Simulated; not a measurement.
# Co12B4, PBE: a self-consistent calculation at fixed positions

Program: an electronic-structure code (development build), plane waves with its own PAW datasets. The cell is strained, with displaced atoms. It was generated, and needn't be a real material.

## Input

Lengths are in Å, energies in eV and positions fractional. Keys for the starting density, mixing and convergence are left out.

```yaml
crystal:
  lattice:
    - [5.233467, 0.072241, 0.051066]
    - [0.09175, 6.497517, -0.115576]
    - [0.043114, -0.07683, 4.293892]
  atoms:
    - { symbol: Co, position: [0.177985, 0.093601, 0.288738] }
    - { symbol: Co, position: [0.27855, 0.910517, 0.814534] }
    - { symbol: Co, position: [0.694107, 0.446886, 0.200315] }
    - { symbol: Co, position: [0.798484, 0.572758, 0.671018] }
    - { symbol: Co, position: [0.822723, 0.94617, 0.673626] }
    - { symbol: Co, position: [0.688072, 0.089999, 0.165186] }
    - { symbol: Co, position: [0.293855, 0.55748, 0.819358] }
    - { symbol: Co, position: [0.171897, 0.420652, 0.338617] }
    - { symbol: Co, position: [0.058303, 0.246289, 0.896977] }
    - { symbol: Co, position: [0.468562, 0.771591, 0.342846] }
    - { symbol: Co, position: [0.505449, 0.262828, 0.618301] }
    - { symbol: Co, position: [0.97058, 0.785292, 0.10379] }
    - { symbol: B, position: [0.892373, 0.233801, 0.452432] }
    - { symbol: B, position: [0.599933, 0.746992, 0.979508] }
    - { symbol: B, position: [0.405071, 0.247206, 0.043294] }
    - { symbol: B, position: [0.101588, 0.743851, 0.552942] }
kpoints:
  mp_grid: { grid: [4, 3, 4], shift: [0.5, 0.5, 0.0] }
magnetization:
  spin_polarized: false
scf:
  occupations: { method: fermi_dirac }
  lower_state_search: "off"
hamiltonian:
  pseudopotentials: { kind: paw }
  xc: pbe
basis:
  ecutwfc: 420
```

## Result

- Free energy: -62135.2630 eV per cell, -3883.4539 eV per atom (its zero depends on the PAW datasets)
- Energy extrapolated to zero smearing: -62134.8003 eV per cell
- Valence electrons: 216
- k-points at the start of the run: 24
- Spin: not polarised

Electrons near each atom are the smooth valence density's integral over a sphere (radii in Å: Co 1.39, B 1.15). The spheres may overlap, only waves up to 11 Å⁻¹ are summed, and the values aren't ionic charges.

| Atom | Electrons |
|---|---|
| Co 1 | 18.02 |
| Co 2 | 17.62 |
| Co 3 | 17.34 |
| Co 4 | 17.37 |
| Co 5 | 17.36 |
| Co 6 | 17.65 |
| Co 7 | 17.41 |
| Co 8 | 17.63 |
| Co 9 | 17.63 |
| Co 10 | 17.42 |
| Co 11 | 17.37 |
| Co 12 | 17.39 |
| B 13 | 3.57 |
| B 14 | 3.64 |
| B 15 | 3.70 |
| B 16 | 3.51 |

Long-wave Fourier components of the smooth valence density, as the integral over the cell of the density times exp(-iG·r), in electrons:

| h k l | d, Å | Re | Im |
|---|---|---|---|
| 0 1 0 | 6.492 | 1.87 | -4.21 |
| 1 0 0 | 5.231 | 6.16 | -5.18 |
| 0 0 1 | 4.291 | 3.47 | -3.19 |
| 1 1 0 | 4.131 | 1.83 | -0.25 |
| 1 -1 0 | 4.018 | 9.55 | -0.01 |
| 0 1 -1 | 3.641 | 15.8 | 5.32 |
| 0 1 1 | 3.522 | -1.95 | -0.38 |
| 1 0 1 | 3.352 | 21.4 | -0.99 |
| 1 0 -1 | 3.285 | 11.4 | -6.36 |
| 0 2 0 | 3.246 | 4.86 | 6.19 |
| 1 -1 1 | 2.990 | -0.15 | 3.28 |
| 1 1 -1 | 2.986 | 21.1 | -4.56 |
| 1 1 1 | 2.966 | -0.56 | 2.45 |
| 1 -1 -1 | 2.879 | -7.75 | -1.52 |

This state isn't known to be the ground state. Spin polarisation was switched off, and a magnetic state may lie much lower.
